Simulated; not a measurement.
# NiCa2N2, a composed functional: a self-consistent calculation at fixed positions

Program: an electronic-structure code (development build), plane waves with its own PAW datasets. The cell is strained, with displaced atoms. It was generated, and needn't be a real material.

## Input

Lengths are in Å, energies in eV and positions fractional. Keys for the starting density, mixing and convergence are left out.

```yaml
crystal:
  lattice:
    - [0.047169, 3.681817, -0.062278]
    - [3.558448, 0.047169, 0.020465]
    - [1.767877, 1.970796, -6.097802]
  atoms:
    - { symbol: Ni, position: [0.967834, 0.96602, 0.006319], spin: 2.0 }
    - { symbol: Ca, position: [0.351445, 0.333364, 0.336116] }
    - { symbol: Ca, position: [0.652186, 0.665565, 0.703377] }
    - { symbol: "N", position: [0.149661, 0.146591, 0.735745] }
    - { symbol: "N", position: [0.828512, 0.835283, 0.287248] }
kpoints:
  mp_grid: { grid: [5, 5, 3], shift: [0, 0, 0] }
magnetization:
  spin_polarized: true
scf:
  occupations: { method: fermi_dirac }
hamiltonian:
  pseudopotentials: { kind: paw }
  xc: { exchange: pbe, correlation: pbe, exx: { coeff: 0.338 } }
basis:
  ecutwfc: 420
```

## Result

- Free energy: -10245.1111 eV per cell, -2049.0222 eV per atom (its zero depends on the PAW datasets)
- Energy extrapolated to zero smearing: -10245.1111 eV per cell
- Valence electrons: 48
- k-points at the start of the run: 38
- Spin: collinear
- Total spin moment of the cell: about 2.0 μB

Electrons near each atom are the smooth valence density's integral over a sphere (radii in Å: Ni 1.38, Ca 1.40, N 1.02). The spheres may overlap, only waves up to 11 Å⁻¹ are summed, and the values aren't ionic charges. The spin moments are the program's own, from other spheres that don't overlap.

| Atom | Electrons | Spin moment, μB |
|---|---|---|
| Ni 1 | 18.78 | 1.33 |
| Ca 2 | 8.54 | 0.02 |
| Ca 3 | 8.50 | 0.01 |
| N 4 | 5.03 | 0.19 |
| N 5 | 4.96 | 0.20 |

Long-wave Fourier components of the smooth valence density, as its integral over the cell times exp(-iG·r), in electrons:

| h k l | d, Å | Re | Im |
|---|---|---|---|
| 0 0 1 | 6.074 | 8.36 | 0.27 |
| 1 0 1 | 3.556 | 14.0 | 3.21 |
| 1 0 0 | 3.488 | 10.9 | 3.27 |
| 0 1 0 | 3.425 | 12.1 | 3.26 |
| 0 1 1 | 3.403 | 12.5 | 3.27 |
| 0 0 2 | 3.037 | -0.69 | 1.81 |
| 1 0 2 | 2.771 | 17.9 | -0.70 |
| 0 1 -1 | 2.689 | 16.8 | 3.75 |
| 1 0 -1 | 2.677 | 16.5 | 3.35 |
| 0 1 2 | 2.656 | 17.2 | -0.26 |
| 1 1 1 | 2.592 | 27.2 | 3.58 |
| 1 -1 0 | 2.524 | 27.6 | -0.21 |
| 1 1 2 | 2.397 | 8.01 | 4.84 |
| 1 1 0 | 2.371 | 4.81 | 4.47 |

This state isn't known to be the ground state.
